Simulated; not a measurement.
# PtH3Ca, a composed functional +U: a self-consistent calculation at fixed positions

Program: an electronic-structure code (development build), plane waves with its own PAW datasets. The cell is a known structure type with other elements put in, at an estimated volume. It was generated, and needn't be a real material.

## Input

Lengths are in Å, energies in eV and positions fractional. Keys for the starting density, mixing and convergence are left out.

```yaml
crystal:
  lattice:
    - [3.66925, 0.0, 0.0]
    - [0.0, 3.66925, 0.0]
    - [0.0, 0.0, 3.66925]
  atoms:
    - { symbol: Pt, position: [0.0, 0.0, 0.0] }
    - { symbol: H, position: [0.5, 0.0, 0.0] }
    - { symbol: H, position: [0.0, 0.5, 0.0] }
    - { symbol: H, position: [0.0, 0.0, 0.5] }
    - { symbol: Ca, position: [0.5, 0.5, 0.5] }
kpoints:
  mp_grid: { grid: [5, 5, 5], shift: [0.5, 0.5, 0.5] }
magnetization:
  spin_polarized: false
scf:
  occupations: { method: methfessel_paxton, width: 0.0149 }
  lower_state_search: "off"
hamiltonian:
  pseudopotentials: { kind: paw }
  xc: { exchange: { rpbe: 0.47, rpw86: 0.53 }, correlation: lyp }
  hubbard:
    projectors: all-electron-ortho-atomic
    sites: [{ species: Pt, l: d, u_eff: 3.65 }]
basis:
  ecutwfc: 420
```

## Result

- Free energy: -14435.6787 eV per cell, -2887.1357 eV per atom (its zero depends on the PAW datasets)
- Energy extrapolated to zero smearing: -14435.6785 eV per cell
- Valence electrons: 31
- k-points at the start of the run: 10
- Spin: not polarised

Electrons near each atom are the smooth valence density's integral over a sphere (radii in Å: Pt 1.40, H 0.66, Ca 1.40). The spheres may overlap, only waves up to 11 Å⁻¹ are summed, and the values aren't ionic charges.

| Atom | Electrons |
|---|---|
| Pt 1 | 17.39 |
| H 2 | 0.71 |
| H 3 | 0.71 |
| H 4 | 0.71 |
| Ca 5 | 8.48 |

Eigenvalues of the Hubbard occupation matrices (for one spin):

- Pt 1 5d: 0.86 0.86 0.97 0.97 0.97

Long-wave Fourier components of the smooth valence density, as its integral over the cell times exp(-iG·r), in electrons:

| h k l | d, Å | Re | Im |
|---|---|---|---|
| 0 0 1 | 3.669 | 7.08 | 0.00 |
| 0 1 0 | 3.669 | 7.08 | 0.00 |
| 1 0 0 | 3.669 | 7.08 | 0.00 |
| 0 1 1 | 2.595 | 13.7 | 0.00 |
| 0 1 -1 | 2.595 | 13.7 | 0.00 |
| 1 0 1 | 2.595 | 13.7 | 0.00 |
| 1 0 -1 | 2.595 | 13.7 | 0.00 |
| 1 1 0 | 2.595 | 13.7 | 0.00 |
| 1 -1 0 | 2.595 | 13.7 | 0.00 |
| 1 1 1 | 2.118 | 1.63 | 0.00 |
| 1 1 -1 | 2.118 | 1.63 | 0.00 |
| 1 -1 1 | 2.118 | 1.63 | 0.00 |
| 1 -1 -1 | 2.118 | 1.63 | 0.00 |
| 0 0 2 | 1.835 | 9.61 | 0.00 |

This state isn't known to be the ground state.
